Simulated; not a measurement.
# Zn17O18, r2SCAN +U: a self-consistent calculation at fixed positions

Program: an electronic-structure code (development build), plane waves with its own PAW datasets. The cell is a crystal's, with a point defect. It was generated, and needn't be a real material.

## Input

Lengths are in Å, energies in eV and positions fractional. Keys for the starting density, mixing and convergence are left out.

```yaml
crystal:
  lattice:
    - [9.75920428, 0.0, 0.0]
    - [-4.87960214, 8.45171883, 0.0]
    - [0.0, 0.0, 5.25370497]
  atoms:
    - { symbol: Zn, position: [0.105622375, 0.227710959, 0.005977234] }
    - { symbol: Zn, position: [0.111111111, 0.555555556, 0.0] }
    - { symbol: Zn, position: [0.444444444, 0.888888889, 0.0] }
    - { symbol: Zn, position: [0.455421917, 0.227710959, 0.005977234] }
    - { symbol: Zn, position: [0.444444444, 0.555555556, 0.0] }
    - { symbol: Zn, position: [0.777777778, 0.888888889, 0.0] }
    - { symbol: Zn, position: [0.777777778, 0.222222222, 0.0] }
    - { symbol: Zn, position: [0.777777778, 0.555555556, 0.0] }
    - { symbol: Zn, position: [0.227710959, 0.772289041, 0.505977234] }
    - { symbol: Zn, position: [0.22798498, 0.122636627, 0.487354325] }
    - { symbol: Zn, position: [0.222222222, 0.444444444, 0.5] }
    - { symbol: Zn, position: [0.555555556, 0.777777778, 0.5] }
    - { symbol: Zn, position: [0.555555556, 0.111111111, 0.5] }
    - { symbol: Zn, position: [0.555555556, 0.444444444, 0.5] }
    - { symbol: Zn, position: [0.877911416, 0.772289041, 0.505977234] }
    - { symbol: Zn, position: [0.888888889, 0.111111111, 0.5] }
    - { symbol: Zn, position: [0.888888889, 0.444444444, 0.5] }
    - { symbol: O, position: [0.111111111, 0.888888889, 0.379] }
    - { symbol: O, position: [0.111111111, 0.222222222, 0.379] }
    - { symbol: O, position: [0.111111111, 0.555555556, 0.379] }
    - { symbol: O, position: [0.444444444, 0.888888889, 0.379] }
    - { symbol: O, position: [0.444444444, 0.222222222, 0.379] }
    - { symbol: O, position: [0.444444444, 0.555555556, 0.379] }
    - { symbol: O, position: [0.777777778, 0.888888889, 0.379] }
    - { symbol: O, position: [0.777777778, 0.222222222, 0.379] }
    - { symbol: O, position: [0.777777778, 0.555555556, 0.379] }
    - { symbol: O, position: [0.222222222, 0.777777778, 0.879] }
    - { symbol: O, position: [0.222222222, 0.111111111, 0.879] }
    - { symbol: O, position: [0.222222222, 0.444444444, 0.879] }
    - { symbol: O, position: [0.555555556, 0.777777778, 0.879] }
    - { symbol: O, position: [0.555555556, 0.111111111, 0.879] }
    - { symbol: O, position: [0.555555556, 0.444444444, 0.879] }
    - { symbol: O, position: [0.888888889, 0.777777778, 0.879] }
    - { symbol: O, position: [0.888888889, 0.111111111, 0.879] }
    - { symbol: O, position: [0.888888889, 0.444444444, 0.879] }
kpoints:
  mp_grid: { grid: [2, 2, 4], shift: [0.0, 0.0, 0.0] }
magnetization:
  spin_polarized: true
  initial_magnetization: 2.0
scf:
  occupations: { method: fermi_dirac }
hamiltonian:
  pseudopotentials: { kind: paw }
  xc: r2scan
  hubbard:
    projectors: all-electron-ortho-atomic
    sites: [{ species: O, l: p, u_eff: 8.22 }]
basis:
  ecutwfc: 500
```

## Result

- Free energy: -66741.4284 eV per cell, -1906.8980 eV per atom (its zero depends on the PAW datasets)
- Energy extrapolated to zero smearing: -66741.4284 eV per cell
- Valence electrons: 312
- k-points at the start of the run: 9
- Spin: collinear

Electrons near each atom are the smooth valence density's integral over a sphere (radii in Å: Zn 1.40, O 0.95). The spheres may overlap, only waves up to 11 Å⁻¹ are summed, and the values aren't ionic charges. The spin moments are the program's own, from other spheres that don't overlap.

| Atom | Electrons | Spin moment, μB |
|---|---|---|
| Zn 1 | 11.71 | 0.01 |
| Zn 2 | 11.70 | 0.00 |
| Zn 3 | 11.71 | 0.00 |
| Zn 4 | 11.71 | 0.01 |
| Zn 5 | 11.71 | 0.00 |
| Zn 6 | 11.71 | 0.00 |
| Zn 7 | 11.72 | 0.00 |
| Zn 8 | 11.70 | 0.00 |
| Zn 9 | 11.70 | -0.01 |
| Zn 10 | 11.68 | 0.00 |
| Zn 11 | 11.72 | 0.00 |
| Zn 12 | 11.71 | 0.00 |
| Zn 13 | 11.70 | 0.00 |
| Zn 14 | 11.72 | 0.00 |
| Zn 15 | 11.70 | -0.01 |
| Zn 16 | 11.70 | 0.00 |
| Zn 17 | 11.70 | 0.00 |
| O 18 | 5.48 | -0.83 |
| O 19 | 5.86 | 0.00 |
| O 20 | 5.85 | 0.00 |
| O 21 | 5.85 | 0.00 |
| O 22 | 5.86 | 0.00 |
| O 23 | 5.84 | 0.00 |
| O 24 | 5.85 | 0.00 |
| O 25 | 5.85 | 0.00 |
| O 26 | 5.85 | 0.00 |
| O 27 | 5.77 | -0.01 |
| O 28 | 5.49 | 0.82 |
| O 29 | 5.85 | 0.01 |
| O 30 | 5.85 | 0.00 |
| O 31 | 5.85 | 0.00 |
| O 32 | 5.85 | 0.01 |
| O 33 | 5.77 | -0.01 |
| O 34 | 5.85 | 0.00 |
| O 35 | 5.84 | 0.00 |

Long-wave Fourier components of the smooth valence density, as its integral over the cell times exp(-iG·r), in electrons:

| h k l | d, Å | Re | Im |
|---|---|---|---|
| 0 1 0 | 8.452 | -10.8 | -7.44 |
| 1 0 0 | 8.452 | -9.86 | 8.95 |
| 1 -1 0 | 8.452 | -2.82 | 13.0 |
| 0 0 1 | 5.254 | -10.0 | -0.69 |
| 1 1 0 | 4.880 | -10.9 | 0.79 |
| 1 -2 0 | 4.880 | 4.78 | 9.86 |
| 2 -1 0 | 4.880 | 7.04 | 12.2 |
| 0 1 1 | 4.462 | -9.27 | -6.13 |
| 0 1 -1 | 4.462 | -4.63 | -5.03 |
| 1 0 1 | 4.462 | -7.21 | 7.22 |
| 1 0 -1 | 4.462 | -5.09 | 6.39 |
| 1 -1 1 | 4.462 | -2.99 | 7.60 |
| 1 -1 -1 | 4.462 | -2.65 | 9.85 |
| 0 2 0 | 4.226 | -4.06 | -9.46 |

This state isn't known to be the ground state.
